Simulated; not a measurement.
# Sb2Cd2Br2S4, PBE: a self-consistent calculation at fixed positions

Program: an electronic-structure code (development build), plane waves with its own PAW datasets. The cell matches entry 4001492 of the Crystallography Open Database, at 1.017 times its volume per atom.

## Input

Lengths are in Å, energies in eV and positions fractional. Keys for the starting density, mixing and convergence are left out.

```yaml
crystal:
  lattice:
    - [0.0, 3.952796, 0.0]
    - [6.504869, -1.976398, 0.0]
    - [0.188188, 0.0, -9.712747]
  atoms:
    - { symbol: Sb, position: [0.28673, 0.57346, 0.31185] }
    - { symbol: Sb, position: [0.71327, 0.42654, 0.68815] }
    - { symbol: Cd, position: [0.0, 0.0, 0.0] }
    - { symbol: Cd, position: [0.0, 0.0, 0.5] }
    - { symbol: Br, position: [0.36487, 0.72974, 0.92411] }
    - { symbol: Br, position: [0.63513, 0.27026, 0.07589] }
    - { symbol: S, position: [0.35424, 0.70848, 0.54971] }
    - { symbol: S, position: [0.64576, 0.29152, 0.45029] }
    - { symbol: S, position: [0.91539, 0.83078, 0.25877] }
    - { symbol: S, position: [0.08461, 0.16922, 0.74123] }
kpoints:
  mp_grid: { grid: [5, 3, 2], shift: [0.0, 0.0, 0.0] }
magnetization:
  spin_polarized: false
scf:
  occupations: { method: fermi_dirac }
  lower_state_search: "off"
hamiltonian:
  pseudopotentials: { kind: paw }
  xc: pbe
basis:
  ecutwfc: 420
```

## Result

- Free energy: -38657.6344 eV per cell, -3865.7634 eV per atom (its zero depends on the PAW datasets)
- Energy extrapolated to zero smearing: -38657.6343 eV per cell
- Valence electrons: 108
- k-points at the start of the run: 16
- Spin: not polarised

Electrons near each atom are the smooth valence density's integral over a sphere (radii in Å: Sb 1.40, Cd 1.40, Br 1.40, S 1.32). The spheres may overlap, only waves up to 11 Å⁻¹ are summed, and the values aren't ionic charges.

| Atom | Electrons |
|---|---|
| Sb 1 | 12.90 |
| Sb 2 | 12.90 |
| Cd 3 | 18.61 |
| Cd 4 | 18.65 |
| Br 5 | 6.07 |
| Br 6 | 6.07 |
| S 7 | 5.30 |
| S 8 | 5.30 |
| S 9 | 5.30 |
| S 10 | 5.30 |

Long-wave Fourier components of the smooth valence density, as its integral over the cell times exp(-iG·r), in electrons:

| h k l | d, Å | Re | Im |
|---|---|---|---|
| 0 0 1 | 9.713 | -10.3 | 0.00 |
| 0 1 0 | 6.504 | 13.7 | 0.00 |
| 0 1 1 | 5.453 | 19.7 | 0.00 |
| 0 1 -1 | 5.356 | -1.40 | 0.00 |
| 0 0 2 | 4.856 | 21.2 | 0.00 |
| 0 1 2 | 3.928 | 28.8 | 0.00 |
| 0 1 -2 | 3.856 | 48.2 | 0.00 |
| 1 0 0 | 3.782 | 22.3 | 0.00 |
| 1 -1 0 | 3.782 | 22.3 | 0.00 |
| 1 0 1 | 3.531 | -9.43 | 0.00 |
| 1 -1 -1 | 3.531 | -9.43 | 0.00 |
| 1 0 -1 | 3.518 | 11.1 | 0.00 |
| 1 -1 1 | 3.518 | 11.1 | 0.00 |
| 0 2 0 | 3.252 | 24.8 | 0.00 |

This state isn't known to be the ground state.
